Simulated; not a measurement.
# SbRhYb, r2SCAN: a self-consistent calculation at fixed positions

Program: an electronic-structure code (development build), plane waves with its own PAW datasets. The cell is a known structure type with other elements put in, at an estimated volume. It was generated, and needn't be a real material.

## Input

Lengths are in Å, energies in eV and positions fractional. Keys for the starting density, mixing and convergence are left out.

```yaml
crystal:
  lattice:
    - [0.0, 3.135827, 3.135827]
    - [3.135827, 0.0, 3.135827]
    - [3.135827, 3.135827, 0.0]
  atoms:
    - { symbol: Sb, position: [0.0, 0.0, 0.0] }
    - { symbol: Rh, position: [0.25, 0.25, 0.25] }
    - { symbol: Yb, position: [0.5, 0.5, 0.5] }
kpoints:
  mp_grid: { grid: [5, 5, 5], shift: [0.0, 0.0, 0.0] }
magnetization:
  spin_polarized: false
scf:
  occupations: { method: fermi_dirac, width: 0.0244 }
  lower_state_search: standard
hamiltonian:
  pseudopotentials: { kind: paw }
  xc: r2scan
basis:
  ecutwfc: 500
```

## Result

- Free energy: -26722.4682 eV per cell, -8907.4894 eV per atom (its zero depends on the PAW datasets)
- Energy extrapolated to zero smearing: -26722.4604 eV per cell
- Valence electrons: 56
- k-points at the start of the run: 10
- Spin: not polarised

Electrons near each atom are the smooth valence density's integral over a sphere (radii in Å: Sb 1.40, Rh 1.40, Yb 1.40). The spheres may overlap, only waves up to 11 Å⁻¹ are summed, and the values aren't ionic charges.

| Atom | Electrons |
|---|---|
| Sb 1 | 13.35 |
| Rh 2 | 16.61 |
| Yb 3 | 22.31 |

Long-wave Fourier components of the smooth valence density, as the integral over the cell of the density times exp(-iG·r), in electrons:

| h k l | d, Å | Re | Im |
|---|---|---|---|
| 0 0 1 | 3.621 | -7.93 | -12.4 |
| 0 1 0 | 3.621 | -7.93 | -12.4 |
| 1 0 0 | 3.621 | -7.93 | -12.4 |
| 1 1 1 | 3.621 | -7.93 | 12.4 |
| 0 1 1 | 3.136 | 14.9 | 0.00 |
| 1 0 1 | 3.136 | 14.9 | 0.00 |
| 1 1 0 | 3.136 | 14.9 | 0.00 |
| 0 1 -1 | 2.217 | 27.5 | 0.00 |
| 1 0 -1 | 2.217 | 27.5 | 0.00 |
| 1 1 2 | 2.217 | 27.5 | 0.00 |
| 1 -1 0 | 2.217 | 27.5 | 0.00 |
| 1 2 1 | 2.217 | 27.5 | 0.00 |
| 2 1 1 | 2.217 | 27.5 | 0.00 |
| 0 1 2 | 1.891 | -5.73 | 6.01 |

This state isn't known to be the ground state.
